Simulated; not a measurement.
# Ca3V2O8, r2SCAN: a self-consistent calculation at fixed positions

Program: an electronic-structure code (development build), plane waves with its own PAW datasets. The cell is strained, with displaced atoms. It was generated, and needn't be a real material.

## Input

Lengths are in Å, energies in eV and positions fractional. Keys for the starting density, mixing and convergence are left out.

```yaml
crystal:
  lattice:
    - [5.06557443, 2.88262938, -0.04471338]
    - [5.03865251, -2.83470247, -0.05097988]
    - [3.41044418, 0.00860999, -6.59402596]
  atoms:
    - { symbol: Ca, position: [0.00532087, 0.01999521, 0.98893072] }
    - { symbol: Ca, position: [0.81084643, 0.80829002, 0.60123053] }
    - { symbol: Ca, position: [0.19335541, 0.20371045, 0.39089722] }
    - { symbol: V, position: [0.60478463, 0.60719132, 0.21296626] }
    - { symbol: V, position: [0.41907774, 0.40375074, 0.77466694] }
    - { symbol: O, position: [0.72696572, 0.74945505, 0.29190289] }
    - { symbol: O, position: [0.26418493, 0.26850638, 0.71251891] }
    - { symbol: O, position: [0.68317422, 0.66145856, 0.95521662] }
    - { symbol: O, position: [0.29731286, 0.35562528, 0.03665385] }
    - { symbol: O, position: [0.7780782, 0.25753314, 0.68494803] }
    - { symbol: O, position: [0.7497308, 0.23395921, 0.30834971] }
    - { symbol: O, position: [0.20929987, 0.758693, 0.31531007] }
    - { symbol: O, position: [0.25829583, 0.79474191, 0.67233092] }
kpoints:
  mp_grid: { grid: [4, 4, 3], shift: [0.0, 0.0, 0.0] }
magnetization:
  spin_polarized: false
scf:
  occupations: { method: gaussian, width: 0.25 }
  lower_state_search: "off"
hamiltonian:
  pseudopotentials: { kind: paw }
  xc: r2scan
basis:
  ecutwfc: 500
```

## Result

- Free energy: -15865.1201 eV per cell, -1220.3939 eV per atom (its zero depends on the PAW datasets)
- Energy extrapolated to zero smearing: -15865.1201 eV per cell
- Valence electrons: 104
- k-points at the start of the run: 26
- Spin: not polarised

Electrons near each atom are the smooth valence density's integral over a sphere (radii in Å: Ca 1.40, V 1.40, O 0.95). The spheres may overlap, only waves up to 11 Å⁻¹ are summed, and the values aren't ionic charges.

| Atom | Electrons |
|---|---|
| Ca 1 | 8.25 |
| Ca 2 | 8.33 |
| Ca 3 | 8.33 |
| V 4 | 14.10 |
| V 5 | 14.09 |
| O 6 | 5.73 |
| O 7 | 5.71 |
| O 8 | 5.71 |
| O 9 | 5.69 |
| O 10 | 5.71 |
| O 11 | 5.67 |
| O 12 | 5.62 |
| O 13 | 5.63 |

Long-wave Fourier components of the smooth valence density, as its integral over the cell times exp(-iG·r), in electrons:

| h k l | d, Å | Re | Im |
|---|---|---|---|
| 0 0 1 | 6.561 | -1.57 | 0.44 |
| 1 1 1 | 4.912 | -14.7 | 0.46 |
| 1 0 0 | 4.836 | -7.47 | 0.70 |
| 0 1 0 | 4.795 | -9.22 | -0.30 |
| 1 0 1 | 4.465 | 6.34 | -0.59 |
| 1 1 0 | 4.465 | 7.34 | -2.41 |
| 0 1 1 | 4.444 | 5.49 | -0.95 |
| 1 1 2 | 3.553 | -8.00 | -0.28 |
| 1 0 -1 | 3.496 | -13.7 | 1.34 |
| 0 1 -1 | 3.475 | -16.9 | -0.63 |
| 0 0 2 | 3.281 | -19.9 | -0.34 |
| 1 0 2 | 3.101 | 21.3 | -0.15 |
| 0 1 2 | 3.097 | 19.8 | 1.77 |
| 1 1 -1 | 3.082 | 19.0 | -3.43 |

This state isn't known to be the ground state.
